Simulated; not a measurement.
# Zr2I6, a composed functional: a self-consistent calculation at fixed positions

Program: an electronic-structure code (development build), plane waves with its own PAW datasets. The cell is strained, with displaced atoms. It was generated, and needn't be a real material.

## Input

Lengths are in Å, energies in eV and positions fractional. Keys for the starting density, mixing and convergence are left out.

```yaml
crystal:
  lattice:
    - [3.715963, 6.393086, -0.026886]
    - [-3.648689, 6.354246, 0.018358]
    - [-0.041437, -0.00451, 6.694978]
  atoms:
    - { symbol: Zr, position: [0.025177, 0.995225, 0.016164] }
    - { symbol: Zr, position: [0.992769, 0.040607, 0.50274] }
    - { symbol: I, position: [0.387491, 0.674264, 0.248501] }
    - { symbol: I, position: [0.325934, 0.004163, 0.697572] }
    - { symbol: I, position: [0.043533, 0.285004, 0.265031] }
    - { symbol: I, position: [0.674458, 0.339041, 0.748426] }
    - { symbol: I, position: [0.645357, 0.983612, 0.201983] }
    - { symbol: I, position: [0.987224, 0.706726, 0.770103] }
kpoints:
  mp_grid: { grid: [3, 3, 3], shift: [0.5, 0.0, 0.5] }
magnetization:
  spin_polarized: false
scf:
  occupations: { method: gaussian, width: 0.051 }
  lower_state_search: "off"
hamiltonian:
  pseudopotentials: { kind: paw }
  xc:
    exchange: { pbe: { weight: 1.0, kappa: 0.865, mu: 0.1388 } }
    correlation: { pbe: { weight: 1.0, beta: 0.0347 } }
basis:
  ecutwfc: 420
```

## Result

- Free energy: -53024.3974 eV per cell, -6628.0497 eV per atom (its zero depends on the PAW datasets)
- Energy extrapolated to zero smearing: -53024.3905 eV per cell
- Valence electrons: 126
- k-points at the start of the run: 14
- Spin: not polarised

Electrons near each atom are the smooth valence density's integral over a sphere (radii in Å: Zr 1.40, I 1.40). The spheres may overlap, only waves up to 11 Å⁻¹ are summed, and the values aren't ionic charges.

| Atom | Electrons |
|---|---|
| Zr 1 | 9.92 |
| Zr 2 | 10.07 |
| I 3 | 15.08 |
| I 4 | 15.15 |
| I 5 | 15.25 |
| I 6 | 15.11 |
| I 7 | 15.06 |
| I 8 | 15.14 |

Long-wave Fourier components of the smooth valence density, as the integral over the cell of the density times exp(-iG·r), in electrons:

| h k l | d, Å | Re | Im |
|---|---|---|---|
| 0 0 1 | 6.695 | 0.04 | -1.07 |
| 1 0 0 | 6.406 | 14.7 | -1.79 |
| 1 1 0 | 6.373 | 18.4 | -11.5 |
| 0 1 0 | 6.347 | 27.2 | -0.56 |
| 1 0 -1 | 4.655 | 3.84 | -0.25 |
| 0 1 1 | 4.629 | -1.11 | 3.56 |
| 1 1 -1 | 4.619 | 7.17 | 5.43 |
| 1 1 1 | 4.613 | -8.37 | 14.7 |
| 1 0 1 | 4.602 | -4.18 | 11.4 |
| 0 1 -1 | 4.583 | 0.49 | 8.43 |
| 2 1 0 | 3.697 | -23.1 | 4.10 |
| 1 -1 0 | 3.682 | -7.62 | 1.79 |
| 1 2 0 | 3.664 | -27.8 | -3.42 |
| 0 0 2 | 3.347 | -48.7 | -10.2 |

This state isn't known to be the ground state.
